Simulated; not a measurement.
# Ga2NdMn3Lu3, PBE: a self-consistent calculation at fixed positions

Program: an electronic-structure code (development build), plane waves with its own PAW datasets. The cell is a known structure type with other elements put in, then strained and with its atoms displaced. It was generated, and needn't be a real material.

## Input

Lengths are in Å, energies in eV and positions fractional. Keys for the starting density, mixing and convergence are left out.

```yaml
crystal:
  lattice:
    - [6.928095, -0.03021, 0.029067]
    - [-3.49021, 6.192839, -0.037551]
    - [0.017745, -0.016226, 4.299447]
  atoms:
    - { symbol: Ga, position: [0.316085, 0.656446, 0.998677] }
    - { symbol: Ga, position: [0.65723, 0.340504, 0.016591] }
    - { symbol: Nd, position: [0.001783, 0.003008, 0.526157] }
    - { symbol: Mn, position: [0.262464, 0.002862, 0.993808] }
    - { symbol: Mn, position: [0.725778, 0.732226, 0.991896] }
    - { symbol: Mn, position: [0.98415, 0.274558, 0.985589] }
    - { symbol: Lu, position: [0.56406, 0.015784, 0.495128] }
    - { symbol: Lu, position: [0.436534, 0.432187, 0.463143] }
    - { symbol: Lu, position: [0.012882, 0.564679, 0.49773] }
kpoints:
  mp_grid: { grid: [3, 3, 4], shift: [0.0, 0.0, 0.0] }
magnetization:
  spin_polarized: false
scf:
  occupations: { method: fermi_dirac }
  lower_state_search: "off"
hamiltonian:
  pseudopotentials: { kind: paw }
  xc: pbe
basis:
  ecutwfc: 420
```

## Result

- Free energy: -70788.2427 eV per cell, -7865.3603 eV per atom (its zero depends on the PAW datasets)
- Energy extrapolated to zero smearing: -70787.8778 eV per cell
- Valence electrons: 160
- k-points at the start of the run: 19
- Spin: not polarised

Electrons near each atom are the smooth valence density's integral over a sphere (radii in Å: Ga 1.40, Nd 1.40, Mn 1.40, Lu 1.40). The spheres may overlap, only waves up to 11 Å⁻¹ are summed, and the values aren't ionic charges.

| Atom | Electrons |
|---|---|
| Ga 1 | 12.25 |
| Ga 2 | 12.32 |
| Nd 3 | 11.82 |
| Mn 4 | 14.37 |
| Mn 5 | 14.33 |
| Mn 6 | 14.39 |
| Lu 7 | 22.88 |
| Lu 8 | 22.92 |
| Lu 9 | 22.90 |

Long-wave Fourier components of the smooth valence density, as its integral over the cell times exp(-iG·r), in electrons:

| h k l | d, Å | Re | Im |
|---|---|---|---|
| 0 1 0 | 6.177 | -10.2 | -3.15 |
| 1 -1 0 | 6.065 | -10.6 | -1.69 |
| 1 0 0 | 6.021 | -8.32 | -1.57 |
| 0 0 1 | 4.299 | -11.0 | -2.82 |
| 1 -2 0 | 3.553 | -5.43 | -1.46 |
| 0 1 -1 | 3.541 | 7.13 | -3.68 |
| 1 1 0 | 3.527 | -5.49 | 7.27 |
| 1 -1 1 | 3.526 | 6.44 | -1.28 |
| 0 1 1 | 3.517 | 2.76 | 7.58 |
| 1 0 1 | 3.505 | 6.09 | 8.49 |
| 1 0 -1 | 3.493 | 7.56 | -5.43 |
| 1 -1 -1 | 3.490 | 9.73 | 1.80 |
| 2 -1 0 | 3.464 | -11.4 | 3.19 |
| 0 2 0 | 3.089 | 30.2 | -2.89 |

This state isn't known to be the ground state.
